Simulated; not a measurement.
# Cl9Mn3Re3, PBE: a self-consistent calculation at fixed positions

Program: an electronic-structure code (development build), plane waves with its own PAW datasets. The cell is a known structure type with other elements put in, then strained and with its atoms displaced. It was generated, and needn't be a real material.

## Input

Lengths are in Å, energies in eV and positions fractional. Keys for the starting density, mixing and convergence are left out.

```yaml
crystal:
  lattice:
    - [3.335514, 6.091901, 0.051382]
    - [-3.319374, 6.082582, 0.020329]
    - [0.033638, -4.006138, 8.358404]
  atoms:
    - { symbol: Cl, position: [0.993198, 0.008387, 0.478155] }
    - { symbol: Cl, position: [0.470566, 0.025599, 0.516107] }
    - { symbol: Cl, position: [0.010137, 0.477719, 0.478259] }
    - { symbol: Cl, position: [0.171869, 0.250827, 0.185323] }
    - { symbol: Cl, position: [0.693296, 0.253036, 0.173646] }
    - { symbol: Cl, position: [0.209439, 0.704901, 0.149882] }
    - { symbol: Mn, position: [0.105599, 0.149462, 0.339939] }
    - { symbol: Mn, position: [0.976846, 0.992609, 0.004945] }
    - { symbol: Re, position: [0.740539, 0.717904, 0.157903] }
    - { symbol: Cl, position: [0.791896, 0.782211, 0.832733] }
    - { symbol: Cl, position: [0.279734, 0.730237, 0.810405] }
    - { symbol: Cl, position: [0.783103, 0.231885, 0.825976] }
    - { symbol: Re, position: [0.518107, 0.53039, 0.509797] }
    - { symbol: Mn, position: [0.887838, 0.874567, 0.64913] }
    - { symbol: Re, position: [0.279529, 0.253117, 0.839585] }
kpoints:
  mp_grid: { grid: [3, 3, 2], shift: [0.0, 0.0, 0.0] }
magnetization:
  spin_polarized: false
scf:
  occupations: { method: fermi_dirac }
  lower_state_search: "off"
hamiltonian:
  pseudopotentials: { kind: paw }
  xc: pbe
basis:
  ecutwfc: 420
```

## Result

- Free energy: -53994.5084 eV per cell, -3599.6339 eV per atom (its zero depends on the PAW datasets)
- Energy extrapolated to zero smearing: -53993.6633 eV per cell
- Valence electrons: 153
- k-points at the start of the run: 10
- Spin: not polarised

Electrons near each atom are the smooth valence density's integral over a sphere (radii in Å: Cl 1.28, Mn 1.40, Re 1.40). The spheres may overlap, only waves up to 11 Å⁻¹ are summed, and the values aren't ionic charges.

| Atom | Electrons |
|---|---|
| Cl 1 | 6.16 |
| Cl 2 | 6.18 |
| Cl 3 | 6.38 |
| Cl 4 | 6.29 |
| Cl 5 | 6.14 |
| Cl 6 | 6.16 |
| Mn 7 | 15.09 |
| Mn 8 | 14.56 |
| Re 9 | 12.90 |
| Cl 10 | 6.20 |
| Cl 11 | 6.12 |
| Cl 12 | 6.23 |
| Re 13 | 12.90 |
| Mn 14 | 14.38 |
| Re 15 | 12.89 |

Long-wave Fourier components of the smooth valence density, as its integral over the cell times exp(-iG·r), in electrons:

| h k l | d, Å | Re | Im |
|---|---|---|---|
| 0 0 1 | 8.382 | -1.98 | -0.67 |
| 1 1 -1 | 5.900 | 25.6 | 5.76 |
| 1 0 0 | 5.712 | 28.0 | 3.04 |
| 0 1 0 | 5.679 | 20.6 | -0.97 |
| 1 1 0 | 5.505 | 7.28 | 1.33 |
| 0 1 -1 | 5.296 | 15.1 | -3.33 |
| 1 0 -1 | 5.273 | 10.2 | 7.35 |
| 1 1 -2 | 4.347 | 2.16 | 2.91 |
| 1 0 1 | 4.311 | 5.15 | -3.57 |
| 0 1 1 | 4.271 | 0.37 | 4.95 |
| 0 0 2 | 4.191 | 2.64 | -1.73 |
| 1 1 1 | 3.900 | -23.0 | 8.97 |
| 0 1 -2 | 3.813 | -26.8 | 2.47 |
| 1 0 -2 | 3.786 | -24.9 | 0.66 |

This state isn't known to be the ground state.
